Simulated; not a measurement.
# Ga6Cr5CdTa6, PBE: a self-consistent calculation at fixed positions

Program: an electronic-structure code (development build), plane waves with its own PAW datasets. The cell is a crystal's, with a point defect. It was generated, and needn't be a real material.

## Input

Lengths are in Å, energies in eV and positions fractional. Keys for the starting density, mixing and convergence are left out.

```yaml
crystal:
  lattice:
    - [3.448092, 5.828761, -0.110118]
    - [-3.531982, 5.877195, -0.03198]
    - [-0.094425, -0.099142, 8.274368]
  atoms:
    - { symbol: Ga, position: [0.996157, 0.002107, 0.013803] }
    - { symbol: Ga, position: [0.997581, 0.992224, 0.52147] }
    - { symbol: Ga, position: [0.364958, 0.307253, 0.247705] }
    - { symbol: Ga, position: [0.352813, 0.305062, 0.752094] }
    - { symbol: Ga, position: [0.676486, 0.64548, 0.245106] }
    - { symbol: Ga, position: [0.676829, 0.681858, 0.751162] }
    - { symbol: Cr, position: [0.728862, 0.254462, 0.239573] }
    - { symbol: Cr, position: [0.772775, 0.246834, 0.735715] }
    - { symbol: Cd, position: [0.251335, 0.99459, 0.257429] }
    - { symbol: Cr, position: [0.224711, 0.00657, 0.763801] }
    - { symbol: Cr, position: [0.996685, 0.743255, 0.259102] }
    - { symbol: Cr, position: [0.021234, 0.742231, 0.755942] }
    - { symbol: Ta, position: [0.404824, 0.557672, 0.996168] }
    - { symbol: Ta, position: [0.429794, 0.588573, 0.512562] }
    - { symbol: Ta, position: [0.597414, 0.98828, 0.989735] }
    - { symbol: Ta, position: [0.571346, 0.013576, 0.515809] }
    - { symbol: Ta, position: [0.992081, 0.414899, 0.984943] }
    - { symbol: Ta, position: [0.001702, 0.417039, 0.499596] }
kpoints:
  mp_grid: { grid: [3, 3, 2], shift: [0.5, 0.0, 0.0] }
magnetization:
  spin_polarized: false
scf:
  occupations: { method: fermi_dirac }
  lower_state_search: "off"
hamiltonian:
  pseudopotentials: { kind: paw }
  xc: pbe
basis:
  ecutwfc: 420
```

## Result

- Free energy: -107427.4545 eV per cell, -5968.1919 eV per atom (its zero depends on the PAW datasets)
- Energy extrapolated to zero smearing: -107427.0980 eV per cell
- Valence electrons: 246
- k-points at the start of the run: 10
- Spin: not polarised

Electrons near each atom are the smooth valence density's integral over a sphere (radii in Å: Ga 1.40, Cr 1.40, Cd 1.40, Ta 1.40). The spheres may overlap, only waves up to 11 Å⁻¹ are summed, and the values aren't ionic charges.

| Atom | Electrons |
|---|---|
| Ga 1 | 12.29 |
| Ga 2 | 12.31 |
| Ga 3 | 12.32 |
| Ga 4 | 12.33 |
| Ga 5 | 12.21 |
| Ga 6 | 12.30 |
| Cr 7 | 13.24 |
| Cr 8 | 13.21 |
| Cd 9 | 18.95 |
| Cr 10 | 13.24 |
| Cr 11 | 13.07 |
| Cr 12 | 13.22 |
| Ta 13 | 10.79 |
| Ta 14 | 10.76 |
| Ta 15 | 10.82 |
| Ta 16 | 10.82 |
| Ta 17 | 10.78 |
| Ta 18 | 10.76 |

Long-wave Fourier components of the smooth valence density, as its integral over the cell times exp(-iG·r), in electrons:

| h k l | d, Å | Re | Im |
|---|---|---|---|
| 0 0 1 | 8.271 | 0.57 | -0.85 |
| 0 1 0 | 6.032 | 16.1 | -3.04 |
| 1 0 0 | 5.956 | 9.50 | -2.89 |
| 1 1 0 | 5.851 | 10.4 | -3.04 |
| 1 0 -1 | 4.908 | 4.03 | -4.71 |
| 0 1 1 | 4.891 | -1.13 | -2.67 |
| 0 1 -1 | 4.857 | -0.49 | 0.92 |
| 1 1 -1 | 4.833 | 3.54 | 2.91 |
| 1 0 1 | 4.761 | -2.36 | 5.27 |
| 1 1 1 | 4.723 | -3.78 | 0.92 |
| 0 0 2 | 4.136 | -40.6 | -2.97 |
| 1 -1 0 | 3.489 | 18.9 | -25.7 |
| 1 0 -2 | 3.449 | 0.95 | 3.19 |
| 1 2 0 | 3.426 | 19.7 | -15.3 |

This state isn't known to be the ground state.
